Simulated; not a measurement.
# Ag4Nd6, PBE: a self-consistent calculation at fixed positions

Program: an electronic-structure code (development build), plane waves with its own PAW datasets. The cell is a known structure type with other elements put in, then strained and with its atoms displaced. It was generated, and needn't be a real material.

## Input

Lengths are in Å, energies in eV and positions fractional. Keys for the starting density, mixing and convergence are left out.

```yaml
crystal:
  lattice:
    - [8.41142, -0.298729, 0.244936]
    - [-0.298729, 7.745303, -0.177191]
    - [0.118745, -0.085902, 4.138011]
  atoms:
    - { symbol: Ag, position: [0.596869, 0.135556, 0.024723] }
    - { symbol: Ag, position: [0.883514, 0.626354, 0.995244] }
    - { symbol: Ag, position: [0.405678, 0.902945, 0.962034] }
    - { symbol: Ag, position: [0.132375, 0.363529, 0.017454] }
    - { symbol: Nd, position: [0.007711, 0.00543, 0.986709], spin: 3.0 }
    - { symbol: Nd, position: [0.49313, 0.471642, 0.998697], spin: 3.0 }
    - { symbol: Nd, position: [0.185395, 0.658148, 0.455575], spin: 3.0 }
    - { symbol: Nd, position: [0.342484, 0.144583, 0.523568], spin: 3.0 }
    - { symbol: Nd, position: [0.840263, 0.34805, 0.440794], spin: 3.0 }
    - { symbol: Nd, position: [0.649587, 0.828239, 0.476155], spin: 3.0 }
kpoints:
  mp_grid: { grid: [2, 3, 4], shift: [0.0, 0.5, 0.5] }
magnetization:
  spin_polarized: true
scf:
  occupations: { method: gaussian, width: 0.0127 }
hamiltonian:
  pseudopotentials: { kind: paw }
  xc: pbe
basis:
  ecutwfc: 420
```

## Result

- Free energy: -74347.5952 eV per cell, -7434.7595 eV per atom (its zero depends on the PAW datasets)
- Energy extrapolated to zero smearing: -74347.5945 eV per cell
- Valence electrons: 160
- k-points at the start of the run: 12
- Spin: collinear
- Total spin moment of the cell: about 23.8 μB

Electrons near each atom are the smooth valence density's integral over a sphere (radii in Å: Ag 1.40, Nd 1.40). The spheres may overlap, only waves up to 11 Å⁻¹ are summed, and the values aren't ionic charges. The spin moments are the program's own, from other spheres that don't overlap.

| Atom | Electrons | Spin moment, μB |
|---|---|---|
| Ag 1 | 18.40 | 0.01 |
| Ag 2 | 18.17 | 0.03 |
| Ag 3 | 18.42 | 0.01 |
| Ag 4 | 18.23 | 0.05 |
| Nd 5 | 11.60 | 3.52 |
| Nd 6 | 11.66 | 3.48 |
| Nd 7 | 11.58 | 3.46 |
| Nd 8 | 11.70 | 3.38 |
| Nd 9 | 11.60 | 3.43 |
| Nd 10 | 11.60 | 3.47 |

Long-wave Fourier components of the smooth valence density, as its integral over the cell times exp(-iG·r), in electrons:

| h k l | d, Å | Re | Im |
|---|---|---|---|
| 1 0 0 | 8.384 | -6.76 | -3.49 |
| 0 1 0 | 7.725 | 1.90 | -5.16 |
| 1 -1 0 | 5.897 | -23.6 | -4.75 |
| 1 1 0 | 5.487 | -31.2 | -0.30 |
| 2 0 0 | 4.192 | 12.9 | 1.05 |
| 0 0 1 | 4.130 | 42.9 | -4.95 |
| 0 2 0 | 3.863 | 4.11 | 0.54 |
| 2 -1 0 | 3.801 | 24.4 | 1.62 |
| 1 0 1 | 3.789 | 3.37 | -3.99 |
| 0 1 -1 | 3.705 | 4.96 | -11.9 |
| 1 0 -1 | 3.626 | -5.06 | 3.18 |
| 1 -2 0 | 3.608 | -12.9 | -1.94 |
| 0 1 1 | 3.583 | -2.26 | -0.30 |
| 2 1 0 | 3.578 | -5.47 | -1.96 |

This state isn't known to be the ground state. An open f shell has many self-consistent states, and a run often ends in a higher one.
